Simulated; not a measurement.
# Ni5Er, a composed functional: a self-consistent calculation at fixed positions

Program: an electronic-structure code (development build), plane waves with its own PAW datasets. The cell is a known structure type with other elements put in, then strained and with its atoms displaced. It was generated, and needn't be a real material.

## Input

Lengths are in Å, energies in eV and positions fractional. Keys for the starting density, mixing and convergence are left out.

```yaml
crystal:
  lattice:
    - [4.94092, -0.123379, -0.044657]
    - [-2.577309, 4.290236, -0.05717]
    - [-0.036402, -0.074828, 3.834621]
  atoms:
    - { symbol: Ni, position: [0.461525, 0.945113, 0.500248] }
    - { symbol: Ni, position: [0.458453, 0.456379, 0.47295] }
    - { symbol: Ni, position: [0.004659, 0.500489, 0.487543] }
    - { symbol: Er, position: [0.969688, 0.018481, 0.00354] }
    - { symbol: Ni, position: [0.316502, 0.651701, 0.055619] }
    - { symbol: Ni, position: [0.695771, 0.33178, 0.039303] }
kpoints:
  mp_grid: { grid: [4, 4, 5], shift: [0.0, 0.0, 0.5] }
magnetization:
  spin_polarized: false
scf:
  occupations: { method: gaussian, width: 0.0259 }
  lower_state_search: "off"
hamiltonian:
  pseudopotentials: { kind: paw }
  xc:
    exchange: { pbe: { weight: 1.0, kappa: 0.584, mu: 0.1209 } }
    correlation: lda
basis:
  ecutwfc: 420
```

## Result

- Free energy: -41171.1160 eV per cell, -6861.8527 eV per atom (its zero depends on the PAW datasets)
- Energy extrapolated to zero smearing: -41171.1055 eV per cell
- Valence electrons: 112
- k-points at the start of the run: 42
- Spin: not polarised

Electrons near each atom are the smooth valence density's integral over a sphere (radii in Å: Ni 1.38, Er 1.40). The spheres may overlap, only waves up to 11 Å⁻¹ are summed, and the values aren't ionic charges.

| Atom | Electrons |
|---|---|
| Ni 1 | 18.20 |
| Ni 2 | 17.97 |
| Ni 3 | 18.35 |
| Er 4 | 20.17 |
| Ni 5 | 18.39 |
| Ni 6 | 18.05 |

Long-wave Fourier components of the smooth valence density, as its integral over the cell times exp(-iG·r), in electrons:

| h k l | d, Å | Re | Im |
|---|---|---|---|
| 1 -1 0 | 4.359 | -17.0 | 8.82 |
| 0 1 0 | 4.222 | -15.2 | -1.82 |
| 1 0 0 | 4.170 | -8.92 | -4.42 |
| 0 0 1 | 3.832 | 0.57 | -12.9 |
| 0 1 -1 | 2.894 | 13.7 | -10.9 |
| 1 -1 1 | 2.881 | 13.6 | 6.70 |
| 1 -1 -1 | 2.874 | 10.4 | 0.80 |
| 1 0 -1 | 2.874 | 18.5 | 6.66 |
| 0 1 1 | 2.784 | 13.8 | 3.45 |
| 1 0 1 | 2.772 | 14.8 | 13.9 |
| 1 -2 0 | 2.500 | 25.3 | 10.3 |
| 2 -1 0 | 2.468 | 22.5 | 2.29 |
| 1 1 0 | 2.393 | 24.0 | 1.06 |
| 2 -2 0 | 2.179 | 35.6 | 4.54 |

This state isn't known to be the ground state.
